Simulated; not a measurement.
# Ta2O5, r2SCAN: a self-consistent calculation at fixed positions

Program: an electronic-structure code (development build), plane waves with its own PAW datasets. The cell is strained, with displaced atoms. It was generated, and needn't be a real material.

## Input

Lengths are in Å, energies in eV and positions fractional. Keys for the starting density, mixing and convergence are left out.

```yaml
crystal:
  lattice:
    - [2.61695121, 2.45570381, -0.00430363]
    - [2.62317152, -2.46262054, 0.01080904]
    - [1.8265183, 0.01546317, -5.63792841]
  atoms:
    - { symbol: Ta, position: [0.23521198, 0.21701629, 0.73599851] }
    - { symbol: Ta, position: [0.78151895, 0.78673317, 0.26986446] }
    - { symbol: O, position: [0.35086257, 0.0112745, 0.06515354] }
    - { symbol: O, position: [0.97748728, 0.66792559, 0.93219743] }
    - { symbol: O, position: [0.79496975, 0.41392603, 0.67535367] }
    - { symbol: O, position: [0.59695816, 0.21319894, 0.32331076] }
    - { symbol: O, position: [0.19881586, 0.81896138, 0.4900532] }
kpoints:
  mp_grid: { grid: [5, 5, 3], shift: [0.0, 0.5, 0.5] }
magnetization:
  spin_polarized: false
scf:
  occupations: { method: fermi_dirac }
  lower_state_search: "off"
hamiltonian:
  pseudopotentials: { kind: paw }
  xc: r2scan
basis:
  ecutwfc: 500
```

## Result

- Free energy: -22732.8147 eV per cell, -3247.5450 eV per atom (its zero depends on the PAW datasets)
- Energy extrapolated to zero smearing: -22732.8136 eV per cell
- Valence electrons: 56
- k-points at the start of the run: 38
- Spin: not polarised

Electrons near each atom are the smooth valence density's integral over a sphere (radii in Å: Ta 1.40, O 0.95). The spheres may overlap, only waves up to 11 Å⁻¹ are summed, and the values aren't ionic charges.

| Atom | Electrons |
|---|---|
| Ta 1 | 11.58 |
| Ta 2 | 11.85 |
| O 3 | 5.77 |
| O 4 | 5.75 |
| O 5 | 5.93 |
| O 6 | 6.00 |
| O 7 | 5.79 |

Long-wave Fourier components of the smooth valence density, as its integral over the cell times exp(-iG·r), in electrons:

| h k l | d, Å | Re | Im |
|---|---|---|---|
| 0 0 1 | 5.640 | -2.40 | -0.25 |
| 0 1 0 | 3.510 | 4.72 | 1.06 |
| 1 0 0 | 3.494 | 3.02 | -0.52 |
| 1 0 1 | 3.314 | 11.2 | 5.02 |
| 0 1 1 | 3.311 | 11.4 | -5.71 |
| 0 0 2 | 2.820 | -6.63 | 1.04 |
| 0 1 -1 | 2.732 | -6.88 | 8.86 |
| 1 0 -1 | 2.715 | -6.96 | -7.98 |
| 1 1 1 | 2.594 | -0.80 | -0.39 |
| 1 1 0 | 2.494 | -7.93 | 0.15 |
| 1 0 2 | 2.476 | -1.18 | -7.65 |
| 0 1 2 | 2.468 | -1.67 | 8.78 |
| 1 -1 0 | 2.459 | -2.14 | -15.2 |
| 1 -1 1 | 2.259 | 1.85 | -0.87 |

This state isn't known to be the ground state.
